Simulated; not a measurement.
# Eu2Cl2O4H4, a composed functional +U: a self-consistent calculation at fixed positions

Program: an electronic-structure code (development build), plane waves with its own PAW datasets. The cell is a slab in vacuum. It was generated, and needn't be a real material.

## Input

Lengths are in Å, energies in eV and positions fractional. Keys for the starting density, mixing and convergence are left out.

```yaml
crystal:
  lattice:
    - [7.926157, 0.0, 0.0]
    - [-2.067282, 5.972397, 0.0]
    - [0.0, 0.0, 19.76219886]
  atoms:
    - { symbol: Eu, position: [0.956361, 0.234576, 0.52454515] }
    - { symbol: Eu, position: [0.635124, 0.60053, 0.56473001] }
    - { symbol: Cl, position: [0.315848, 0.19564, 0.49192021] }
    - { symbol: Cl, position: [0.54369, 0.752069, 0.43011408] }
    - { symbol: O, position: [0.665687, 0.993699, 0.56988592] }
    - { symbol: O, position: [0.926653, 0.842471, 0.51463497] }
    - { symbol: O, position: [0.11284, 0.552213, 0.4444151] }
    - { symbol: O, position: [0.750044, 0.39028, 0.47781612] }
    - { symbol: H, position: [0.557133, 0.982952, 0.54668789] }
    - { symbol: H, position: [0.037869, 0.85937, 0.53910788] }
    - { symbol: H, position: [0.227359, 0.648591, 0.46936675] }
    - { symbol: H, position: [0.63869, 0.290467, 0.45048831] }
kpoints:
  mp_grid: { grid: [3, 3, 1], shift: [0.0, 0.5, 0.0] }
magnetization:
  spin_polarized: false
scf:
  occupations: { method: fermi_dirac }
hamiltonian:
  pseudopotentials: { kind: paw }
  xc: { exchange: r2scan, correlation: pbe }
  hubbard:
    projectors: all-electron-ortho-atomic
    sites: [{ species: Eu, l: f, u_eff: 3.97 }]
efield:
  axis: 3
  dipole_correction: true
  amplitude: 0.062
basis:
  ecutwfc: 500
```

## Result

- Free energy: -22053.4024 eV per cell, -1837.7835 eV per atom (its zero depends on the PAW datasets)
- Energy extrapolated to zero smearing: -22053.3187 eV per cell
- Valence electrons: 76
- k-points at the start of the run: 5
- Spin: not polarised

Electrons near each atom are the smooth valence density's integral over a sphere (radii in Å: Eu 1.40, Cl 1.28, O 0.95, H 0.66). The spheres may overlap, only waves up to 11 Å⁻¹ are summed, and the values aren't ionic charges.

| Atom | Electrons |
|---|---|
| Eu 1 | 14.45 |
| Eu 2 | 14.49 |
| Cl 3 | 6.17 |
| Cl 4 | 6.14 |
| O 5 | 5.86 |
| O 6 | 5.79 |
| O 7 | 5.63 |
| O 8 | 5.75 |
| H 9 | 1.07 |
| H 10 | 1.04 |
| H 11 | 0.90 |
| H 12 | 0.85 |

Eigenvalues of the Hubbard occupation matrices (for one spin):

- Eu 1 4f: 0.01 0.01 0.03 0.05 0.99 0.99 0.99
- Eu 2 4f: 0.00 0.01 0.01 0.15 0.99 0.99 1.00

Long-wave Fourier components of the smooth valence density, as its integral over the cell times exp(-iG·r), in electrons:

| h k l | d, Å | Re | Im |
|---|---|---|---|
| 0 0 1 | 19.762 | -71.7 | 5.63 |
| 0 0 2 | 9.881 | 59.9 | -10.2 |
| 1 0 0 | 7.490 | 2.04 | 20.7 |
| 1 0 1 | 7.004 | -10.7 | -20.3 |
| 1 0 -1 | 7.004 | 4.15 | -17.8 |
| 0 0 3 | 6.587 | -43.4 | 12.8 |
| 0 1 0 | 5.972 | -7.93 | -1.28 |
| 1 0 2 | 5.969 | 19.9 | 16.6 |
| 1 0 -2 | 5.969 | -6.69 | 12.6 |
| 0 1 1 | 5.717 | 7.80 | 4.14 |
| 0 1 -1 | 5.717 | 6.72 | 0.72 |
| 1 -1 0 | 5.658 | 8.60 | 11.4 |
| 1 -1 1 | 5.440 | -8.46 | -4.52 |
| 1 -1 -1 | 5.440 | -7.40 | -15.9 |

This state isn't known to be the ground state.
